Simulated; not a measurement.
# N2OC2AsH9, PBE: a self-consistent calculation at fixed positions

Program: an electronic-structure code (development build), plane waves with its own PAW datasets. The system is an isolated atom, molecule or cluster in a periodic box.

## Input

Lengths are in Å, energies in eV and positions fractional. Keys for the starting density, mixing and convergence are left out.

```yaml
crystal:
  lattice:
    - [9.939007, 0.0, 0.0]
    - [0.0, 11.643609, 0.0]
    - [0.0, 0.0, 10.627395]
  atoms:
    - { symbol: "N", position: [0.46671277, 0.355389333, 0.427171533] }
    - { symbol: "N", position: [0.447966646, 0.454709551, 0.330167613] }
    - { symbol: O, position: [0.529404724, 0.527202921, 0.372366606] }
    - { symbol: C, position: [0.472401994, 0.629810627, 0.432177408] }
    - { symbol: C, position: [0.426992127, 0.600993764, 0.552882008] }
    - { symbol: As, position: [0.567250229, 0.572700811, 0.669832387] }
    - { symbol: H, position: [0.530017737, 0.301351724, 0.386837546] }
    - { symbol: H, position: [0.366502995, 0.306078226, 0.410358848] }
    - { symbol: H, position: [0.353035424, 0.487511067, 0.346637709] }
    - { symbol: H, position: [0.402972795, 0.662341101, 0.366804205] }
    - { symbol: H, position: [0.547582725, 0.698648276, 0.447591393] }
    - { symbol: H, position: [0.35833857, 0.657827611, 0.586825581] }
    - { symbol: H, position: [0.359901726, 0.515476888, 0.550027957] }
    - { symbol: H, position: [0.64677239, 0.495179678, 0.591007796] }
    - { symbol: H, position: [0.646964576, 0.681855682, 0.642510436] }
kpoints:
  mp_grid: { grid: [1, 1, 1], shift: [0.0, 0.0, 0.0] }
magnetization:
  spin_polarized: false
scf:
  occupations: { method: gaussian, width: 0.0164 }
  lower_state_search: "off"
hamiltonian:
  pseudopotentials: { kind: paw }
  xc: pbe
basis:
  ecutwfc: 420
```

## Result

- Free energy: -6831.7739 eV per cell, -455.4516 eV per atom (its zero depends on the PAW datasets)
- Energy extrapolated to zero smearing: -6831.7739 eV per cell
- Valence electrons: 48
- k-points at the start of the run: 1
- Spin: not polarised

Electrons near each atom are the smooth valence density's integral over a sphere (radii in Å: N 1.02, O 0.95, C 1.06, As 1.40, H 0.66). The spheres may overlap, only waves up to 11 Å⁻¹ are summed, and the values aren't ionic charges.

| Atom | Electrons |
|---|---|
| N 1 | 5.21 |
| N 2 | 5.79 |
| O 3 | 6.18 |
| C 4 | 4.91 |
| C 5 | 4.74 |
| As 6 | 14.65 |
| H 7 | 1.03 |
| H 8 | 0.76 |
| H 9 | 0.96 |
| H 10 | 0.94 |
| H 11 | 0.86 |
| H 12 | 0.97 |
| H 13 | 0.76 |
| H 14 | 0.74 |
| H 15 | 0.70 |

Long-wave Fourier components of the smooth valence density, as its integral over the cell times exp(-iG·r), in electrons:

| h k l | d, Å | Re | Im |
|---|---|---|---|
| 0 1 0 | 11.644 | -37.6 | 8.83 |
| 0 0 1 | 10.627 | -31.4 | 0.94 |
| 1 0 0 | 9.939 | -41.6 | 0.76 |
| 0 1 1 | 7.849 | 15.4 | -6.77 |
| 0 1 -1 | 7.849 | 32.1 | -3.91 |
| 1 1 0 | 7.559 | 29.9 | -8.60 |
| 1 -1 0 | 7.559 | 35.6 | 5.86 |
| 1 0 1 | 7.259 | 20.0 | 1.44 |
| 1 0 -1 | 7.259 | 34.3 | 1.09 |
| 1 1 1 | 6.160 | -6.70 | 3.11 |
| 1 1 -1 | 6.160 | -32.3 | 4.73 |
| 1 -1 1 | 6.160 | -22.9 | -2.90 |
| 1 -1 -1 | 6.160 | -20.4 | -6.60 |
| 0 2 0 | 5.822 | 16.2 | -13.9 |

This state isn't known to be the ground state.
